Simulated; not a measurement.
# I3F4, PBE: a self-consistent calculation at fixed positions

Program: an electronic-structure code (development build), plane waves with its own PAW datasets. The system is an isolated atom, molecule or cluster in a periodic box.

## Input

Lengths are in Å, energies in eV and positions fractional. Keys for the starting density, mixing and convergence are left out.

```yaml
crystal:
  lattice:
    - [13.166713, 0.0, 0.0]
    - [0.0, 13.166713, 0.0]
    - [0.0, 0.0, 13.166713]
  atoms:
    - { symbol: I, position: [0.5, 0.5, 0.5], spin: 1.0 }
    - { symbol: F, position: [0.652312529, 0.5, 0.5] }
    - { symbol: F, position: [0.5, 0.652312529, 0.5] }
    - { symbol: F, position: [0.347687471, 0.5, 0.5] }
    - { symbol: F, position: [0.5, 0.347687471, 0.5] }
    - { symbol: I, position: [0.5, 0.5, 0.696865852] }
    - { symbol: I, position: [0.5, 0.5, 0.303134148] }
kpoints:
  mp_grid: { grid: [1, 1, 1], shift: [0.0, 0.0, 0.0] }
magnetization:
  spin_polarized: true
scf:
  occupations: { method: fermi_dirac }
hamiltonian:
  pseudopotentials: { kind: paw }
  xc: pbe
basis:
  ecutwfc: 420
```

## Result

- Free energy: -25766.3211 eV per cell, -3680.9030 eV per atom (its zero depends on the PAW datasets)
- Energy extrapolated to zero smearing: -25766.2504 eV per cell
- Valence electrons: 79
- k-points at the start of the run: 1
- Spin: collinear, with every site's spin moment under 0.01 μB

Electrons near each atom are the smooth valence density's integral over a sphere (radii in Å: I 1.40, F 0.96). The spheres may overlap, only waves up to 11 Å⁻¹ are summed, and the values aren't ionic charges.

| Atom | Electrons |
|---|---|
| I 1 | 15.34 |
| F 2 | 6.64 |
| F 3 | 6.64 |
| F 4 | 6.64 |
| F 5 | 6.64 |
| I 6 | 15.08 |
| I 7 | 15.08 |

Long-wave Fourier components of the smooth valence density, as its integral over the cell times exp(-iG·r), in electrons:

| h k l | d, Å | Re | Im |
|---|---|---|---|
| 0 0 1 | 13.167 | -55.0 | 0.00 |
| 0 1 0 | 13.167 | -70.9 | 0.00 |
| 1 0 0 | 13.167 | -70.9 | 0.00 |
| 0 1 1 | 9.310 | 47.8 | 0.00 |
| 0 1 -1 | 9.310 | 47.8 | 0.00 |
| 1 0 1 | 9.310 | 47.8 | 0.00 |
| 1 0 -1 | 9.310 | 47.8 | 0.00 |
| 1 1 0 | 9.310 | 63.1 | 0.00 |
| 1 -1 0 | 9.310 | 63.1 | 0.00 |
| 1 1 1 | 7.602 | -40.8 | 0.00 |
| 1 1 -1 | 7.602 | -40.8 | 0.00 |
| 1 -1 1 | 7.602 | -40.8 | 0.00 |
| 1 -1 -1 | 7.602 | -40.8 | 0.00 |
| 0 0 2 | 6.583 | 18.0 | 0.00 |

This state isn't known to be the ground state.
